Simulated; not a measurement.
# CuCd2P2O8, a composed functional: a self-consistent calculation at fixed positions

Program: an electronic-structure code (development build), plane waves with its own PAW datasets. The cell is strained, with displaced atoms. It was generated, and needn't be a real material.

## Input

Lengths are in Å, energies in eV and positions fractional. Keys for the starting density, mixing and convergence are left out.

```yaml
crystal:
  lattice:
    - [4.708565, 0.074183, 0.039519]
    - [1.960707, 4.941639, 0.081349]
    - [0.503044, 1.759011, 6.252154]
  atoms:
    - { symbol: Cu, position: [0.001482, 0.997604, 0.999788] }
    - { symbol: Cd, position: [0.294295, 0.280516, 0.307505] }
    - { symbol: Cd, position: [0.708775, 0.717958, 0.687338] }
    - { symbol: P, position: [0.373068, 0.318657, 0.789079] }
    - { symbol: P, position: [0.630222, 0.677239, 0.21243] }
    - { symbol: O, position: [0.797107, 0.39594, 0.327715] }
    - { symbol: O, position: [0.204103, 0.612544, 0.67388] }
    - { symbol: O, position: [0.312074, 0.691051, 0.164002] }
    - { symbol: O, position: [0.688864, 0.307301, 0.837026] }
    - { symbol: O, position: [0.227013, 0.223052, 0.992571] }
    - { symbol: O, position: [0.769539, 0.776729, 0.001569] }
    - { symbol: O, position: [0.377852, 0.135748, 0.650429] }
    - { symbol: O, position: [0.624244, 0.860206, 0.343917] }
kpoints:
  mp_grid: { grid: [4, 4, 3], shift: [0.0, 0.5, 0.0] }
magnetization:
  spin_polarized: false
scf:
  occupations: { method: fermi_dirac }
  lower_state_search: "off"
hamiltonian:
  pseudopotentials: { kind: paw }
  xc: { exchange: rpw86, correlation: none }
basis:
  ecutwfc: 420
```

## Result

- Free energy: -29105.2115 eV per cell, -2238.8624 eV per atom (its zero depends on the PAW datasets)
- Energy extrapolated to zero smearing: -29105.1455 eV per cell
- Valence electrons: 117
- k-points at the start of the run: 24
- Spin: not polarised

Electrons near each atom are the smooth valence density's integral over a sphere (radii in Å: Cu 1.40, Cd 1.40, P 1.39, O 0.95). The spheres may overlap, only waves up to 11 Å⁻¹ are summed, and the values aren't ionic charges.

| Atom | Electrons |
|---|---|
| Cu 1 | 19.61 |
| Cd 2 | 18.90 |
| Cd 3 | 18.90 |
| P 4 | 10.94 |
| P 5 | 11.29 |
| O 6 | 6.09 |
| O 7 | 6.03 |
| O 8 | 6.02 |
| O 9 | 6.02 |
| O 10 | 6.06 |
| O 11 | 6.03 |
| O 12 | 6.02 |
| O 13 | 6.06 |

Long-wave Fourier components of the smooth valence density, as the integral over the cell of the density times exp(-iG·r), in electrons:

| h k l | d, Å | Re | Im |
|---|---|---|---|
| 0 0 1 | 6.224 | 11.5 | -0.09 |
| 0 1 0 | 4.711 | 4.17 | 0.50 |
| 0 1 1 | 4.402 | 2.65 | -0.06 |
| 1 0 0 | 4.348 | -3.04 | 0.04 |
| 1 1 0 | 4.038 | -19.7 | -0.05 |
| 1 1 1 | 3.784 | 24.2 | 0.57 |
| 1 0 -1 | 3.609 | 36.8 | -0.90 |
| 1 0 1 | 3.521 | 2.79 | -0.15 |
| 0 1 -1 | 3.331 | 30.7 | -0.43 |
| 0 0 2 | 3.112 | -11.9 | -0.27 |
| 1 1 -1 | 3.094 | 22.8 | 0.00 |
| 0 1 2 | 3.018 | 50.0 | 0.40 |
| 1 1 2 | 2.774 | 18.6 | -0.03 |
| 1 -1 0 | 2.726 | 37.0 | -0.79 |

This state isn't known to be the ground state.
